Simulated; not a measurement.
# Cl12Ir4, PBE: a self-consistent calculation at fixed positions

Program: an electronic-structure code (development build), plane waves with its own PAW datasets. The cell is strained, with displaced atoms. It was generated, and needn't be a real material.

## Input

Lengths are in Å, energies in eV and positions fractional. Keys for the starting density, mixing and convergence are left out.

```yaml
crystal:
  lattice:
    - [-3.425259, 4.831563, 0.096344]
    - [3.418047, 0.199363, 10.502193]
    - [3.470937, 4.863925, 0.076281]
  atoms:
    - { symbol: Cl, position: [0.30702, 0.085613, 0.392758] }
    - { symbol: Cl, position: [0.80931, 0.08604, 0.940343] }
    - { symbol: Cl, position: [0.940509, 0.392827, 0.823511] }
    - { symbol: Cl, position: [0.422503, 0.405952, 0.284956] }
    - { symbol: Cl, position: [0.711828, 0.926945, 0.567212] }
    - { symbol: Cl, position: [0.199602, 0.921426, 0.995978] }
    - { symbol: Cl, position: [0.00035, 0.57015, 0.211539] }
    - { symbol: Cl, position: [0.520838, 0.570446, 0.715814] }
    - { symbol: Ir, position: [0.035036, 0.094035, 0.243289] }
    - { symbol: Ir, position: [0.175227, 0.394991, 0.07202] }
    - { symbol: Ir, position: [0.944089, 0.913395, 0.810189] }
    - { symbol: Ir, position: [0.850749, 0.607345, 0.956127] }
    - { symbol: Cl, position: [0.326967, 0.237035, 0.881476] }
    - { symbol: Cl, position: [0.898932, 0.25006, 0.346657] }
    - { symbol: Cl, position: [0.693475, 0.74616, 0.078521] }
    - { symbol: Cl, position: [0.029845, 0.766593, 0.709811] }
kpoints:
  mp_grid: { grid: [4, 2, 4], shift: [0.0, 0.5, 0.0] }
magnetization:
  spin_polarized: false
scf:
  occupations: { method: fermi_dirac }
  lower_state_search: "off"
hamiltonian:
  pseudopotentials: { kind: paw }
  xc: pbe
basis:
  ecutwfc: 420
```

## Result

- Free energy: -60691.9079 eV per cell, -3793.2442 eV per atom (its zero depends on the PAW datasets)
- Energy extrapolated to zero smearing: -60691.8862 eV per cell
- Valence electrons: 152
- k-points at the start of the run: 16
- Spin: not polarised

Electrons near each atom are the smooth valence density's integral over a sphere (radii in Å: Cl 1.28, Ir 1.40). The spheres may overlap, only waves up to 11 Å⁻¹ are summed, and the values aren't ionic charges.

| Atom | Electrons |
|---|---|
| Cl 1 | 6.44 |
| Cl 2 | 6.27 |
| Cl 3 | 6.23 |
| Cl 4 | 6.30 |
| Cl 5 | 6.32 |
| Cl 6 | 6.39 |
| Cl 7 | 6.61 |
| Cl 8 | 6.16 |
| Ir 9 | 16.37 |
| Ir 10 | 16.30 |
| Ir 11 | 16.99 |
| Ir 12 | 17.00 |
| Cl 13 | 6.27 |
| Cl 14 | 6.74 |
| Cl 15 | 6.80 |
| Cl 16 | 7.56 |

Long-wave Fourier components of the smooth valence density, as its integral over the cell times exp(-iG·r), in electrons:

| h k l | d, Å | Re | Im |
|---|---|---|---|
| 0 1 0 | 10.507 | 3.34 | -3.44 |
| 0 1 1 | 5.472 | -41.9 | 8.55 |
| 1 0 0 | 5.439 | 47.9 | 3.25 |
| 0 0 1 | 5.430 | 39.3 | -0.64 |
| 1 -1 0 | 5.372 | 37.3 | 0.39 |
| 0 2 0 | 5.254 | 18.5 | 0.60 |
| 1 0 1 | 4.845 | 4.73 | -0.38 |
| 1 1 1 | 4.460 | -36.0 | 7.60 |
| 0 2 1 | 4.429 | -12.3 | 1.06 |
| 1 1 0 | 4.426 | -11.8 | 3.60 |
| 0 1 -1 | 4.362 | 9.66 | 0.90 |
| 1 -1 1 | 4.342 | 22.4 | -3.47 |
| 1 -2 0 | 4.318 | -7.22 | -1.25 |
| 1 2 1 | 3.626 | -1.94 | -5.03 |

This state isn't known to be the ground state.
